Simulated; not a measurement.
# H16, revPBE: a self-consistent calculation at fixed positions

Program: an electronic-structure code (development build), plane waves with its own PAW datasets. The cell is a slab in vacuum. It was generated, and needn't be a real material.

## Input

Lengths are in Å, energies in eV and positions fractional. Keys for the starting density, mixing and convergence are left out.

```yaml
crystal:
  lattice:
    - [5.310488, 0.0, 0.0]
    - [0.195022, 7.431429, 0.0]
    - [0.0, 0.0, 29.96537174]
  atoms:
    - { symbol: H, position: [0.997973, 0.131532, 0.28366076] }
    - { symbol: H, position: [0.018623, 0.621718, 0.4094088] }
    - { symbol: H, position: [0.055707, 0.136914, 0.52846959] }
    - { symbol: H, position: [0.034144, 0.621178, 0.65816311] }
    - { symbol: H, position: [0.053776, 0.598854, 0.28662458] }
    - { symbol: H, position: [0.038429, 0.134329, 0.40798128] }
    - { symbol: H, position: [0.026211, 0.641493, 0.53245552] }
    - { symbol: H, position: [0.088304, 0.116602, 0.65402077] }
    - { symbol: H, position: [0.479305, 0.892345, 0.34671547] }
    - { symbol: H, position: [0.535256, 0.366775, 0.4694916] }
    - { symbol: H, position: [0.519594, 0.869577, 0.59538707] }
    - { symbol: H, position: [0.591602, 0.397165, 0.71178069] }
    - { symbol: H, position: [0.511044, 0.380788, 0.3448124] }
    - { symbol: H, position: [0.511099, 0.879153, 0.46504272] }
    - { symbol: H, position: [0.571418, 0.391525, 0.58978664] }
    - { symbol: H, position: [0.537273, 0.835636, 0.71633924] }
kpoints:
  mp_grid: { grid: [4, 3, 1], shift: [0.5, 0.0, 0.0] }
magnetization:
  spin_polarized: false
scf:
  occupations: { method: fermi_dirac }
  lower_state_search: "off"
hamiltonian:
  pseudopotentials: { kind: paw }
  xc: revpbe
efield:
  axis: 3
  dipole_correction: true
basis:
  ecutwfc: 420
```

## Result

- Free energy: -207.0159 eV per cell, -12.9385 eV per atom (its zero depends on the PAW datasets)
- Energy extrapolated to zero smearing: -206.4843 eV per cell
- Valence electrons: 16
- k-points at the start of the run: 6
- Spin: not polarised

Electrons near each atom are the smooth valence density's integral over a sphere (radii in Å: H 0.66). The spheres may overlap, only waves up to 11 Å⁻¹ are summed, and the values aren't ionic charges.

| Atom | Electrons |
|---|---|
| H 1 | 0.41 |
| H 2 | 0.41 |
| H 3 | 0.40 |
| H 4 | 0.40 |
| H 5 | 0.41 |
| H 6 | 0.40 |
| H 7 | 0.41 |
| H 8 | 0.41 |
| H 9 | 0.40 |
| H 10 | 0.40 |
| H 11 | 0.40 |
| H 12 | 0.41 |
| H 13 | 0.40 |
| H 14 | 0.40 |
| H 15 | 0.40 |
| H 16 | 0.41 |

Long-wave Fourier components of the smooth valence density, as its integral over the cell times exp(-iG·r), in electrons:

| h k l | d, Å | Re | Im |
|---|---|---|---|
| 0 0 1 | 29.965 | -10.3 | 0.00 |
| 0 0 2 | 14.983 | 0.21 | 0.04 |
| 0 0 3 | 9.989 | 3.50 | -0.12 |
| 0 0 4 | 7.491 | -0.28 | 0.19 |
| 0 1 0 | 7.431 | -0.41 | 0.08 |
| 0 1 1 | 7.213 | -0.45 | -0.18 |
| 0 1 -1 | 7.213 | 0.69 | 0.23 |
| 0 1 2 | 6.657 | 0.64 | 0.00 |
| 0 1 -2 | 6.657 | -0.02 | -0.34 |
| 0 0 5 | 5.993 | -2.16 | -0.15 |
| 0 1 3 | 5.962 | 0.00 | 0.14 |
| 0 1 -3 | 5.962 | -0.48 | 0.17 |
| 1 0 0 | 5.309 | -0.01 | -0.32 |
| 0 1 4 | 5.276 | -0.46 | -0.04 |

This state isn't known to be the ground state.
